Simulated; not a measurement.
# NiZn3N, PBE: a self-consistent calculation at fixed positions

Program: an electronic-structure code (development build), plane waves with its own PAW datasets. The cell is a known structure type with other elements put in, at an estimated volume. It was generated, and needn't be a real material.

## Input

Lengths are in Å, energies in eV and positions fractional. Keys for the starting density, mixing and convergence are left out.

```yaml
crystal:
  lattice:
    - [3.980155, 0.0, 0.0]
    - [0.0, 3.980155, 0.0]
    - [0.0, 0.0, 3.980155]
  atoms:
    - { symbol: Ni, position: [0.0, 0.0, 0.0] }
    - { symbol: Zn, position: [0.0, 0.5, 0.5] }
    - { symbol: Zn, position: [0.5, 0.0, 0.5] }
    - { symbol: Zn, position: [0.5, 0.5, 0.0] }
    - { symbol: "N", position: [0.5, 0.5, 0.5] }
kpoints:
  mp_grid: { grid: [5, 5, 5], shift: [0.5, 0.5, 0.5] }
magnetization:
  spin_polarized: false
scf:
  occupations: { method: fermi_dirac, width: 0.1395 }
  lower_state_search: "off"
hamiltonian:
  pseudopotentials: { kind: paw }
  xc: pbe
basis:
  ecutwfc: 420
```

## Result

- Free energy: -16178.6269 eV per cell, -3235.7254 eV per atom (its zero depends on the PAW datasets)
- Energy extrapolated to zero smearing: -16178.5513 eV per cell
- Valence electrons: 59
- k-points at the start of the run: 10
- Spin: not polarised

Electrons near each atom are the smooth valence density's integral over a sphere (radii in Å: Ni 1.38, Zn 1.40, N 1.02). The spheres may overlap, only waves up to 11 Å⁻¹ are summed, and the values aren't ionic charges.

| Atom | Electrons |
|---|---|
| Ni 1 | 17.33 |
| Zn 2 | 11.56 |
| Zn 3 | 11.56 |
| Zn 4 | 11.56 |
| N 5 | 4.98 |

Long-wave Fourier components of the smooth valence density, as its integral over the cell times exp(-iG·r), in electrons:

| h k l | d, Å | Re | Im |
|---|---|---|---|
| 0 0 1 | 3.980 | 1.67 | 0.00 |
| 0 1 0 | 3.980 | 1.67 | 0.00 |
| 1 0 0 | 3.980 | 1.67 | 0.00 |
| 0 1 1 | 2.814 | 8.30 | 0.00 |
| 0 1 -1 | 2.814 | 8.30 | 0.00 |
| 1 0 1 | 2.814 | 8.30 | 0.00 |
| 1 0 -1 | 2.814 | 8.30 | 0.00 |
| 1 1 0 | 2.814 | 8.30 | 0.00 |
| 1 -1 0 | 2.814 | 8.30 | 0.00 |
| 1 1 1 | 2.298 | 30.3 | 0.00 |
| 1 1 -1 | 2.298 | 30.3 | 0.00 |
| 1 -1 1 | 2.298 | 30.3 | 0.00 |
| 1 -1 -1 | 2.298 | 30.3 | 0.00 |
| 0 0 2 | 1.990 | 31.6 | 0.00 |

This state isn't known to be the ground state.
